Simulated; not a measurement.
# Rh3LaSi2, r2SCAN: a self-consistent calculation at fixed positions

Program: an electronic-structure code (development build), plane waves with its own PAW datasets. The cell is a known structure type with other elements put in, at an estimated volume. It was generated, and needn't be a real material.

## Input

Lengths are in Å, energies in eV and positions fractional. Keys for the starting density, mixing and convergence are left out.

```yaml
crystal:
  lattice:
    - [5.80197448, 0.0, 0.0]
    - [-2.90098724, 5.02465996, 0.0]
    - [0.0, 0.0, 3.32372816]
  atoms:
    - { symbol: Rh, position: [0.5, 0.0, 0.5] }
    - { symbol: Rh, position: [0.5, 0.5, 0.5] }
    - { symbol: Rh, position: [0.0, 0.5, 0.5] }
    - { symbol: La, position: [0.0, 0.0, 0.0] }
    - { symbol: Si, position: [0.3333, 0.6667, 0.0] }
    - { symbol: Si, position: [0.6666, 0.3333, 0.0] }
kpoints:
  mp_grid: { grid: [4, 4, 5], shift: [0.0, 0.0, 0.0] }
magnetization:
  spin_polarized: false
scf:
  occupations: { method: fermi_dirac, width: 0.0379 }
  lower_state_search: "off"
hamiltonian:
  pseudopotentials: { kind: paw }
  xc: r2scan
basis:
  ecutwfc: 500
```

## Result

- Free energy: -26794.4964 eV per cell, -4465.7494 eV per atom (its zero depends on the PAW datasets)
- Energy extrapolated to zero smearing: -26794.4894 eV per cell
- Valence electrons: 70
- k-points at the start of the run: 21
- Spin: not polarised

Electrons near each atom are the smooth valence density's integral over a sphere (radii in Å: Rh 1.40, La 1.40, Si 1.40). The spheres may overlap, only waves up to 11 Å⁻¹ are summed, and the values aren't ionic charges.

| Atom | Electrons |
|---|---|
| Rh 1 | 16.68 |
| Rh 2 | 16.68 |
| Rh 3 | 16.68 |
| La 4 | 8.22 |
| Si 5 | 4.17 |
| Si 6 | 4.17 |

Long-wave Fourier components of the smooth valence density, as its integral over the cell times exp(-iG·r), in electrons:

| h k l | d, Å | Re | Im |
|---|---|---|---|
| 0 1 0 | 5.025 | -9.52 | 0.00 |
| 1 0 0 | 5.025 | -9.53 | 0.00 |
| 1 -1 0 | 5.025 | -9.53 | 0.00 |
| 0 0 1 | 3.324 | -27.4 | 0.00 |
| 1 1 0 | 2.901 | -4.94 | 0.00 |
| 1 -2 0 | 2.901 | -4.94 | 0.00 |
| 2 -1 0 | 2.901 | -4.94 | 0.00 |
| 0 1 1 | 2.772 | 12.6 | 0.00 |
| 0 1 -1 | 2.772 | 12.6 | 0.00 |
| 1 0 1 | 2.772 | 12.6 | 0.00 |
| 1 0 -1 | 2.772 | 12.6 | 0.00 |
| 1 -1 1 | 2.772 | 12.6 | 0.00 |
| 1 -1 -1 | 2.772 | 12.6 | 0.00 |
| 0 2 0 | 2.512 | 29.3 | 0.00 |

This state isn't known to be the ground state.
